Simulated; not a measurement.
# B3N5CaSr4, PBE: a self-consistent calculation at fixed positions

Program: an electronic-structure code (development build), plane waves with its own PAW datasets. The cell is a crystal's, with a point defect. It was generated, and needn't be a real material.

## Input

Lengths are in Å, energies in eV and positions fractional. Keys for the starting density, mixing and convergence are left out.

```yaml
crystal:
  lattice:
    - [-3.859301, 3.882567, 3.80728]
    - [3.863673, -3.91306, 3.842145]
    - [3.84486, 3.898619, -3.837772]
  atoms:
    - { symbol: B, position: [0.009036, 0.503639, 0.507076] }
    - { symbol: B, position: [0.495011, 0.004596, 0.507043] }
    - { symbol: B, position: [0.523055, 0.501844, 0.021821] }
    - { symbol: "N", position: [0.982086, 0.304217, 0.322938] }
    - { symbol: "N", position: [0.324113, 0.999982, 0.313581] }
    - { symbol: "N", position: [0.672247, 0.99432, 0.698937] }
    - { symbol: "N", position: [0.323022, 0.318383, 0.970957] }
    - { symbol: "N", position: [0.689133, 0.660829, 0.987394] }
    - { symbol: Ca, position: [0.001519, 0.017554, 0.008335] }
    - { symbol: Sr, position: [0.500743, 0.519766, 0.508271] }
    - { symbol: Sr, position: [0.512944, 0.008826, 0.006245] }
    - { symbol: Sr, position: [0.997139, 0.007657, 0.537708] }
    - { symbol: Sr, position: [0.015544, 0.521492, 0.006302] }
kpoints:
  mp_grid: { grid: [4, 4, 4], shift: [0.0, 0.0, 0.5] }
magnetization:
  spin_polarized: false
scf:
  occupations: { method: cold, width: 0.0141 }
  lower_state_search: "off"
hamiltonian:
  pseudopotentials: { kind: paw }
  xc: pbe
total_charge: 1
basis:
  ecutwfc: 420
```

## Result

- Free energy: -18400.3968 eV per cell, -1415.4151 eV per atom (its zero depends on the PAW datasets)
- Energy extrapolated to zero smearing: -18400.3967 eV per cell
- Valence electrons: 83
- k-points at the start of the run: 32
- Spin: not polarised

Electrons near each atom are the smooth valence density's integral over a sphere (radii in Å: B 1.15, N 1.02, Ca 1.40, Sr 1.40). The spheres may overlap, only waves up to 11 Å⁻¹ are summed, and the values aren't ionic charges.

| Atom | Electrons |
|---|---|
| B 1 | 3.14 |
| B 2 | 3.70 |
| B 3 | 4.34 |
| N 4 | 4.97 |
| N 5 | 4.95 |
| N 6 | 4.93 |
| N 7 | 5.12 |
| N 8 | 4.99 |
| Ca 9 | 8.61 |
| Sr 10 | 8.03 |
| Sr 11 | 8.05 |
| Sr 12 | 8.04 |
| Sr 13 | 8.02 |

Long-wave Fourier components of the smooth valence density, as its integral over the cell times exp(-iG·r), in electrons:

| h k l | d, Å | Re | Im |
|---|---|---|---|
| 1 -1 0 | 5.486 | 8.65 | 4.93 |
| 0 1 -1 | 5.476 | 2.75 | -1.38 |
| 0 0 1 | 5.466 | 9.76 | -1.71 |
| 1 0 0 | 5.433 | 2.44 | 0.74 |
| 0 1 0 | 5.433 | 8.99 | -4.11 |
| 1 0 -1 | 5.427 | 8.31 | 3.99 |
| 1 -1 1 | 3.890 | -5.23 | 1.24 |
| 1 -1 -1 | 3.854 | 2.45 | -6.78 |
| 1 1 -1 | 3.825 | -4.05 | 2.46 |
| 1 -2 1 | 3.175 | -6.43 | 7.61 |
| 0 1 -2 | 3.166 | -7.71 | 5.43 |
| 2 -1 0 | 3.157 | -4.34 | 4.15 |
| 1 -2 0 | 3.157 | -5.14 | -0.26 |
| 1 0 1 | 3.151 | -4.23 | -2.68 |

This state isn't known to be the ground state.
